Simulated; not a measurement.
# In4Se4, PBE with spin-orbit coupling: a self-consistent calculation at fixed positions

Program: an electronic-structure code (development build), plane waves with its own PAW datasets. The cell matches entry 9008967 of the Crystallography Open Database, at 1.018 times its volume per atom.

## Input

Lengths are in Å, energies in eV and positions fractional. Keys for the starting density, mixing and convergence are left out.

```yaml
crystal:
  lattice:
    - [2.037309, 3.52872, 0.0]
    - [-2.037309, 3.52872, 0.0]
    - [0.0, 0.0, 17.032912]
  atoms:
    - { symbol: In, position: [0.33333, 0.33334, 0.157] }
    - { symbol: In, position: [0.66666, 0.66667, 0.657] }
    - { symbol: In, position: [0.33333, 0.33334, 0.343] }
    - { symbol: In, position: [0.66667, 0.66667, 0.843] }
    - { symbol: Se, position: [0.33333, 0.33334, 0.602] }
    - { symbol: Se, position: [0.66666, 0.66667, 0.102] }
    - { symbol: Se, position: [0.33333, 0.33334, 0.898] }
    - { symbol: Se, position: [0.66667, 0.66667, 0.398] }
kpoints:
  mp_grid: { grid: [5, 5, 1], shift: [0.0, 0.0, 0.0] }
magnetization:
  noncollinear: true
  spin_orbit: true
scf:
  occupations: { method: gaussian, width: 0.2576 }
hamiltonian:
  pseudopotentials: { kind: paw_fr }
  xc: pbe
basis:
  ecutwfc: 420
```

## Result

- Free energy: -44278.5009 eV per cell, -5534.8126 eV per atom (its zero depends on the PAW datasets)
- Energy extrapolated to zero smearing: -44278.4888 eV per cell
- Valence electrons: 116
- k-points at the start of the run: 5
- Spin: spinor wavefunctions, with every site's spin moment under 0.01 μB

Electrons near each atom are the smooth valence density's integral over a sphere (radii in Å: In 1.40, Se 1.40). The spheres may overlap, only waves up to 11 Å⁻¹ are summed, and the values aren't ionic charges.

| Atom | Electrons |
|---|---|
| In 1 | 11.53 |
| In 2 | 11.53 |
| In 3 | 11.53 |
| In 4 | 11.53 |
| Se 5 | 15.14 |
| Se 6 | 15.14 |
| Se 7 | 15.14 |
| Se 8 | 15.14 |

Long-wave Fourier components of the smooth valence density, as its integral over the cell times exp(-iG·r), in electrons:

| h k l | d, Å | Re | Im |
|---|---|---|---|
| 0 0 2 | 8.517 | -1.45 | 0.00 |
| 0 0 4 | 4.258 | -69.6 | 0.00 |
| 0 1 0 | 3.529 | -41.3 | 0.00 |
| 1 0 0 | 3.529 | -41.3 | 0.00 |
| 1 1 0 | 3.529 | -41.3 | 0.00 |
| 0 1 1 | 3.455 | 0.22 | 0.00 |
| 0 1 -1 | 3.455 | -0.22 | 0.00 |
| 1 0 1 | 3.455 | 0.22 | 0.00 |
| 1 0 -1 | 3.455 | -0.22 | 0.00 |
| 1 1 1 | 3.455 | -0.22 | 0.00 |
| 1 1 -1 | 3.455 | 0.22 | 0.00 |
| 0 1 2 | 3.260 | -0.08 | 0.00 |
| 0 1 -2 | 3.260 | -0.08 | 0.00 |
| 1 0 2 | 3.260 | -0.08 | 0.00 |

This state isn't known to be the ground state.
